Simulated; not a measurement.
# AgI, r2SCAN: a self-consistent calculation at fixed positions

Program: an electronic-structure code (development build), plane waves with its own PAW datasets. The cell is a known structure type with other elements put in, then strained and with its atoms displaced. It was generated, and needn't be a real material.

## Input

Lengths are in Å, energies in eV and positions fractional. Keys for the starting density, mixing and convergence are left out.

```yaml
crystal:
  lattice:
    - [-0.012766, 3.087605, 3.088271]
    - [3.057656, -2.4e-05, 3.075529]
    - [3.067722, 3.084928, -0.010089]
  atoms:
    - { symbol: Ag, position: [0.493475, 0.44716, 0.554491] }
    - { symbol: I, position: [0.003004, 0.001775, 0.991169] }
kpoints:
  mp_grid: { grid: [5, 5, 5], shift: [0.0, 0.0, 0.5] }
magnetization:
  spin_polarized: false
scf:
  occupations: { method: cold, width: 0.0301 }
  lower_state_search: "off"
hamiltonian:
  pseudopotentials: { kind: paw }
  xc: r2scan
basis:
  ecutwfc: 500
```

## Result

- Free energy: -15132.4867 eV per cell, -7566.2434 eV per atom (its zero depends on the PAW datasets)
- Energy extrapolated to zero smearing: -15132.4867 eV per cell
- Valence electrons: 36
- k-points at the start of the run: 63
- Spin: not polarised

Electrons near each atom are the smooth valence density's integral over a sphere (radii in Å: Ag 1.40, I 1.40). The spheres may overlap, only waves up to 11 Å⁻¹ are summed, and the values aren't ionic charges.

| Atom | Electrons |
|---|---|
| Ag 1 | 17.88 |
| I 2 | 15.10 |

Long-wave Fourier components of the smooth valence density, as the integral over the cell of the density times exp(-iG·r), in electrons:

| h k l | d, Å | Re | Im |
|---|---|---|---|
| 1 0 0 | 3.568 | -2.52 | -0.80 |
| 0 0 1 | 3.564 | -1.73 | 5.39 |
| 0 1 0 | 3.549 | -1.76 | -4.72 |
| 1 1 1 | 3.549 | -2.53 | -0.14 |
| 1 1 0 | 3.087 | 22.4 | 4.42 |
| 1 0 1 | 3.086 | 22.7 | -3.47 |
| 0 1 1 | 3.069 | 23.1 | 0.32 |
| 1 0 -1 | 2.184 | 16.0 | 3.01 |
| 2 1 1 | 2.183 | 16.7 | 0.73 |
| 0 1 -1 | 2.182 | 14.6 | 5.44 |
| 1 -1 0 | 2.177 | 16.2 | -2.77 |
| 1 1 2 | 2.175 | 16.1 | -2.32 |
| 1 2 1 | 2.168 | 15.9 | 3.44 |
| 2 1 0 | 1.865 | -1.16 | -3.35 |

This state isn't known to be the ground state.
